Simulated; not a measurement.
# Se8Al4Li4, a composed functional: a self-consistent calculation at fixed positions

Program: an electronic-structure code (development build), plane waves with its own PAW datasets. The cell matches entry 4321118 of the Crystallography Open Database, at 1.023 times its volume per atom.

## Input

Lengths are in Å, energies in eV and positions fractional. Keys for the starting density, mixing and convergence are left out.

```yaml
crystal:
  lattice:
    - [6.87544969, 0.0, 0.0]
    - [0.0, 8.32958493, 0.0]
    - [0.0, 0.0, 6.57394085]
  atoms:
    - { symbol: Se, position: [0.0637, 0.1152, 0.6337] }
    - { symbol: Se, position: [0.9363, 0.8848, 0.1337] }
    - { symbol: Se, position: [0.4363, 0.6152, 0.1337] }
    - { symbol: Se, position: [0.5637, 0.3848, 0.6337] }
    - { symbol: Se, position: [0.406, 0.1371, 0.1131] }
    - { symbol: Se, position: [0.594, 0.8629, 0.6131] }
    - { symbol: Se, position: [0.094, 0.6371, 0.6131] }
    - { symbol: Se, position: [0.906, 0.3629, 0.1131] }
    - { symbol: Al, position: [0.0735, 0.1256, 0.0] }
    - { symbol: Al, position: [0.9265, 0.8744, 0.5] }
    - { symbol: Al, position: [0.4265, 0.6256, 0.5] }
    - { symbol: Al, position: [0.5735, 0.3744, 0.0] }
    - { symbol: Li, position: [0.0849, 0.6188, 0.003] }
    - { symbol: Li, position: [0.9151, 0.3812, 0.503] }
    - { symbol: Li, position: [0.4151, 0.1188, 0.503] }
    - { symbol: Li, position: [0.5849, 0.8812, 0.003] }
kpoints:
  mp_grid: { grid: [3, 2, 3], shift: [0.5, 0.5, 0.0] }
magnetization:
  spin_polarized: false
scf:
  occupations: { method: fermi_dirac, width: 0.0951 }
  lower_state_search: "off"
hamiltonian:
  pseudopotentials: { kind: paw }
  xc: { exchange: b88, correlation: pbe }
basis:
  ecutwfc: 420
```

## Result

- Free energy: -46839.8427 eV per cell, -2927.4902 eV per atom (its zero depends on the PAW datasets)
- Energy extrapolated to zero smearing: -46839.8427 eV per cell
- Valence electrons: 152
- k-points at the start of the run: 4
- Spin: not polarised

Electrons near each atom are the smooth valence density's integral over a sphere (radii in Å: Se 1.40, Al 1.40, Li 1.40). The spheres may overlap, only waves up to 11 Å⁻¹ are summed, and the values aren't ionic charges.

| Atom | Electrons |
|---|---|
| Se 1 | 15.19 |
| Se 2 | 15.19 |
| Se 3 | 15.19 |
| Se 4 | 15.19 |
| Se 5 | 15.18 |
| Se 6 | 15.18 |
| Se 7 | 15.18 |
| Se 8 | 15.18 |
| Al 9 | 2.23 |
| Al 10 | 2.23 |
| Al 11 | 2.23 |
| Al 12 | 2.23 |
| Li 13 | 2.74 |
| Li 14 | 2.74 |
| Li 15 | 2.74 |
| Li 16 | 2.74 |

Long-wave Fourier components of the smooth valence density, as its integral over the cell times exp(-iG·r), in electrons:

| h k l | d, Å | Re | Im |
|---|---|---|---|
| 1 1 0 | 5.302 | 6.47 | 0.00 |
| 1 -1 0 | 5.302 | 6.47 | 0.00 |
| 0 1 1 | 5.160 | 0.00 | -5.49 |
| 0 1 -1 | 5.160 | 0.00 | -5.49 |
| 0 2 0 | 4.165 | -0.83 | 0.00 |
| 1 1 1 | 4.127 | -0.84 | -2.33 |
| 1 1 -1 | 4.127 | 0.84 | -2.33 |
| 1 -1 1 | 4.127 | -0.84 | -2.33 |
| 1 -1 -1 | 4.127 | 0.84 | -2.33 |
| 1 2 0 | 3.562 | -50.9 | 0.00 |
| 1 -2 0 | 3.562 | 50.9 | 0.00 |
| 2 0 0 | 3.438 | 56.6 | 0.00 |
| 0 0 2 | 3.287 | 12.0 | -92.2 |
| 2 1 0 | 3.178 | 13.9 | 0.00 |

This state isn't known to be the ground state.
